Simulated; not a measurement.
# O2Na5SNi, PBEsol: a self-consistent calculation at fixed positions

Program: an electronic-structure code (development build), plane waves with its own PAW datasets. The cell is disordered. It was generated, and needn't be a real material.

## Input

Lengths are in Å, energies in eV and positions fractional. Keys for the starting density, mixing and convergence are left out.

```yaml
crystal:
  lattice:
    - [5.981852, -1.03408, 1.491352]
    - [0.267389, 4.922047, -0.690893]
    - [0.483194, 0.872364, 6.335378]
  atoms:
    - { symbol: O, position: [0.188464, 0.089695, 0.709841] }
    - { symbol: O, position: [0.980907, 0.78113, 0.708546] }
    - { symbol: Na, position: [0.854722, 0.203342, 0.587389] }
    - { symbol: Na, position: [0.031386, 0.440333, 0.969925] }
    - { symbol: Na, position: [0.516194, 0.658448, 0.668663] }
    - { symbol: Na, position: [0.338853, 0.40506, 0.276116] }
    - { symbol: S, position: [0.434203, 0.159134, 0.883499] }
    - { symbol: Na, position: [0.65839, 0.963277, 0.210404] }
    - { symbol: Ni, position: [0.980343, 0.726763, 0.363727] }
kpoints:
  mp_grid: { grid: [3, 4, 3], shift: [0.5, 0.0, 0.5] }
magnetization:
  spin_polarized: false
scf:
  occupations: { method: fermi_dirac, width: 0.0792 }
  lower_state_search: "off"
hamiltonian:
  pseudopotentials: { kind: paw }
  xc: pbesol
basis:
  ecutwfc: 420
```

## Result

- Free energy: -15186.5001 eV per cell, -1687.3889 eV per atom (its zero depends on the PAW datasets)
- Energy extrapolated to zero smearing: -15186.4451 eV per cell
- Valence electrons: 81
- k-points at the start of the run: 19
- Spin: not polarised

Electrons near each atom are the smooth valence density's integral over a sphere (radii in Å: O 0.95, Na 1.40, S 1.32, Ni 1.38). The spheres may overlap, only waves up to 11 Å⁻¹ are summed, and the values aren't ionic charges.

| Atom | Electrons |
|---|---|
| O 1 | 5.35 |
| O 2 | 5.35 |
| Na 3 | 8.32 |
| Na 4 | 8.28 |
| Na 5 | 8.27 |
| Na 6 | 8.27 |
| S 7 | 5.18 |
| Na 8 | 8.24 |
| Ni 9 | 17.18 |

Long-wave Fourier components of the smooth valence density, as its integral over the cell times exp(-iG·r), in electrons:

| h k l | d, Å | Re | Im |
|---|---|---|---|
| 0 0 1 | 6.141 | -12.3 | -1.28 |
| 1 0 0 | 5.922 | 16.0 | 1.15 |
| 1 0 1 | 5.053 | -5.58 | -8.52 |
| 0 1 0 | 4.920 | -2.39 | 8.20 |
| 1 -1 0 | 4.103 | 3.26 | -1.59 |
| 0 1 1 | 3.927 | 5.52 | -7.74 |
| 0 1 -1 | 3.757 | -9.62 | -14.6 |
| 1 0 -1 | 3.755 | -10.3 | -3.51 |
| 1 -1 1 | 3.700 | -8.71 | 8.03 |
| 1 1 0 | 3.530 | -9.88 | 17.9 |
| 1 1 1 | 3.372 | 13.2 | 6.93 |
| 1 -1 -1 | 3.182 | -5.94 | 4.72 |
| 1 0 2 | 3.118 | 18.3 | 17.1 |
| 0 0 2 | 3.070 | -15.9 | 1.70 |

This state isn't known to be the ground state.
